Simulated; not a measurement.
# SmPd3, PBE: a self-consistent calculation at fixed positions

Program: an electronic-structure code (development build), plane waves with its own PAW datasets. The cell is a crystal's, with a point defect. It was generated, and needn't be a real material.

## Input

Lengths are in Å, energies in eV and positions fractional. Keys for the starting density, mixing and convergence are left out.

```yaml
crystal:
  lattice:
    - [4.141681, 0.032346, 0.020702]
    - [0.032346, 4.123725, 0.019415]
    - [0.020702, 0.019415, 4.239603]
  atoms:
    - { symbol: Sm, position: [0.002333, 0.998142, 0.013121] }
    - { symbol: Pd, position: [0.006391, 0.513013, 0.51353] }
    - { symbol: Pd, position: [0.491207, 0.978367, 0.527963] }
    - { symbol: Pd, position: [0.485792, 0.484231, 0.012463] }
kpoints:
  mp_grid: { grid: [4, 5, 4], shift: [0.0, 0.0, 0.0] }
magnetization:
  spin_polarized: false
scf:
  occupations: { method: fermi_dirac }
  lower_state_search: "off"
hamiltonian:
  pseudopotentials: { kind: paw }
  xc: pbe
basis:
  ecutwfc: 420
```

## Result

- Free energy: -29161.5303 eV per cell, -7290.3826 eV per atom (its zero depends on the PAW datasets)
- Energy extrapolated to zero smearing: -29161.1124 eV per cell
- Valence electrons: 70
- k-points at the start of the run: 42
- Spin: not polarised

Electrons near each atom are the smooth valence density's integral over a sphere (radii in Å: Sm 1.40, Pd 1.40). The spheres may overlap, only waves up to 11 Å⁻¹ are summed, and the values aren't ionic charges.

| Atom | Electrons |
|---|---|
| Sm 1 | 13.84 |
| Pd 2 | 17.28 |
| Pd 3 | 17.28 |
| Pd 4 | 17.28 |

Long-wave Fourier components of the smooth valence density, as its integral over the cell times exp(-iG·r), in electrons:

| h k l | d, Å | Re | Im |
|---|---|---|---|
| 0 0 1 | 4.239 | -2.85 | 1.68 |
| 1 0 0 | 4.141 | -2.98 | -2.79 |
| 0 1 0 | 4.123 | -3.06 | 1.81 |
| 1 0 1 | 2.977 | -3.03 | -0.92 |
| 0 1 1 | 2.969 | -3.17 | -2.30 |
| 1 0 -1 | 2.948 | -3.15 | 0.77 |
| 1 1 0 | 2.945 | -2.90 | 1.35 |
| 0 1 -1 | 2.942 | -2.30 | -4.72 |
| 1 -1 0 | 2.899 | -2.94 | 0.09 |
| 1 1 1 | 2.434 | 35.1 | -1.34 |
| 1 1 -1 | 2.404 | 33.9 | 6.05 |
| 1 -1 1 | 2.394 | 34.3 | -4.32 |
| 1 -1 -1 | 2.393 | 34.6 | 3.10 |
| 0 0 2 | 2.120 | 28.9 | -6.31 |

This state isn't known to be the ground state.
